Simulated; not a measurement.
# Ta6Au2, r2SCAN: a self-consistent calculation at fixed positions

Program: an electronic-structure code (development build), plane waves with its own PAW datasets. The cell is disordered. It was generated, and needn't be a real material.

## Input

Lengths are in Å, energies in eV and positions fractional. Keys for the starting density, mixing and convergence are left out.

```yaml
crystal:
  lattice:
    - [4.808123, 0.642615, -0.230676]
    - [0.763354, 6.321148, -0.372404]
    - [-0.648017, 0.694069, 5.100705]
  atoms:
    - { symbol: Ta, position: [0.011656, 0.967037, 0.165385] }
    - { symbol: Ta, position: [0.714054, 0.324429, 0.364699] }
    - { symbol: Ta, position: [0.573943, 0.755524, 0.145515] }
    - { symbol: Ta, position: [0.041206, 0.597613, 0.90383] }
    - { symbol: Ta, position: [0.165511, 0.518369, 0.430939] }
    - { symbol: Ta, position: [0.239905, 0.040963, 0.696517] }
    - { symbol: Au, position: [0.755353, 0.933443, 0.573698] }
    - { symbol: Au, position: [0.607883, 0.379457, 0.836553] }
kpoints:
  mp_grid: { grid: [4, 3, 4], shift: [0.5, 0.0, 0.5] }
magnetization:
  spin_polarized: false
scf:
  occupations: { method: methfessel_paxton, width: 0.0771 }
  lower_state_search: "off"
hamiltonian:
  pseudopotentials: { kind: paw }
  xc: r2scan
basis:
  ecutwfc: 500
```

## Result

- Free energy: -85987.2428 eV per cell, -10748.4054 eV per atom (its zero depends on the PAW datasets)
- Energy extrapolated to zero smearing: -85987.2428 eV per cell
- Valence electrons: 116
- k-points at the start of the run: 24
- Spin: not polarised

Electrons near each atom are the smooth valence density's integral over a sphere (radii in Å: Ta 1.40, Au 1.40). The spheres may overlap, only waves up to 11 Å⁻¹ are summed, and the values aren't ionic charges.

| Atom | Electrons |
|---|---|
| Ta 1 | 11.44 |
| Ta 2 | 11.49 |
| Ta 3 | 11.36 |
| Ta 4 | 11.36 |
| Ta 5 | 11.42 |
| Ta 6 | 11.18 |
| Au 7 | 18.39 |
| Au 8 | 18.17 |

Long-wave Fourier components of the smooth valence density, as its integral over the cell times exp(-iG·r), in electrons:

| h k l | d, Å | Re | Im |
|---|---|---|---|
| 0 1 0 | 6.138 | 0.03 | 3.45 |
| 0 0 1 | 5.100 | -5.53 | 7.33 |
| 1 0 0 | 4.628 | 2.14 | 17.5 |
| 1 1 0 | 4.281 | 11.4 | 12.3 |
| 0 1 1 | 4.138 | -2.59 | 5.05 |
| 1 0 -1 | 3.768 | -3.31 | 1.86 |
| 0 1 -1 | 3.738 | -18.1 | 4.83 |
| 1 1 -1 | 3.432 | 12.5 | -8.57 |
| 1 -1 0 | 3.299 | 2.71 | -4.93 |
| 1 0 1 | 3.164 | -2.24 | -8.79 |
| 1 1 1 | 3.144 | 1.64 | -13.4 |
| 0 2 0 | 3.069 | 18.8 | 18.2 |
| 1 -1 -1 | 3.029 | -12.3 | -14.7 |
| 1 2 0 | 2.942 | -8.93 | -24.8 |

This state isn't known to be the ground state.
